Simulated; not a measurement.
# MoCl6K2, r2SCAN: a self-consistent calculation at fixed positions

Program: an electronic-structure code (development build), plane waves with its own PAW datasets. The cell is a slab in vacuum. It was generated, and needn't be a real material.

## Input

Lengths are in Å, energies in eV and positions fractional. Keys for the starting density, mixing and convergence are left out.

```yaml
crystal:
  lattice:
    - [6.661679, 0.0, 0.0]
    - [3.611425, -5.862565, 0.0]
    - [0.0, 0.0, 20.15756213]
  atoms:
    - { symbol: Mo, position: [0.185681, 0.178889, 0.50148522] }
    - { symbol: Cl, position: [0.346949, 0.310372, 0.44124794] }
    - { symbol: Cl, position: [0.471046, 0.005625, 0.56901469] }
    - { symbol: Cl, position: [0.974375, 0.087206, 0.57079844] }
    - { symbol: Cl, position: [0.823786, 0.327094, 0.43965377] }
    - { symbol: Cl, position: [0.016874, 0.513845, 0.57832202] }
    - { symbol: Cl, position: [0.341235, 0.850149, 0.43407786] }
    - { symbol: K, position: [0.490911, 0.546766, 0.57496974] }
    - { symbol: K, position: [0.816583, 0.843787, 0.42167798] }
kpoints:
  mp_grid: { grid: [3, 3, 1], shift: [0.5, 0.0, 0.0] }
magnetization:
  spin_polarized: false
scf:
  occupations: { method: cold, width: 0.0477 }
  lower_state_search: "off"
hamiltonian:
  pseudopotentials: { kind: paw }
  xc: r2scan
efield:
  axis: 3
  dipole_correction: true
basis:
  ecutwfc: 500
```

## Result

- Free energy: -14565.9608 eV per cell, -1618.4401 eV per atom (its zero depends on the PAW datasets)
- Energy extrapolated to zero smearing: -14565.9605 eV per cell
- Valence electrons: 74
- k-points at the start of the run: 5
- Spin: not polarised

Electrons near each atom are the smooth valence density's integral over a sphere (radii in Å: Mo 1.40, Cl 1.28, K 1.40). The spheres may overlap, only waves up to 11 Å⁻¹ are summed, and the values aren't ionic charges.

| Atom | Electrons |
|---|---|
| Mo 1 | 13.11 |
| Cl 2 | 6.43 |
| Cl 3 | 6.42 |
| Cl 4 | 6.33 |
| Cl 5 | 6.27 |
| Cl 6 | 6.24 |
| Cl 7 | 6.29 |
| K 8 | 7.80 |
| K 9 | 7.79 |

Long-wave Fourier components of the smooth valence density, as its integral over the cell times exp(-iG·r), in electrons:

| h k l | d, Å | Re | Im |
|---|---|---|---|
| 0 0 1 | 20.158 | -67.2 | 1.31 |
| 0 0 2 | 10.079 | 49.0 | -1.90 |
| 0 0 3 | 6.719 | -25.0 | 1.42 |
| 1 1 0 | 5.910 | -8.23 | -11.8 |
| 0 1 0 | 5.863 | 5.60 | -10.9 |
| 1 0 0 | 5.672 | 2.32 | -9.49 |
| 1 1 1 | 5.671 | 10.1 | 12.5 |
| 1 1 -1 | 5.671 | 5.75 | 10.4 |
| 0 1 1 | 5.629 | -4.36 | 8.33 |
| 0 1 -1 | 5.629 | -6.65 | 13.8 |
| 1 0 1 | 5.460 | -0.33 | 9.44 |
| 1 0 -1 | 5.460 | -4.19 | 9.76 |
| 1 1 2 | 5.098 | -10.8 | -12.5 |
| 1 1 -2 | 5.098 | -3.40 | -8.69 |

This state isn't known to be the ground state.
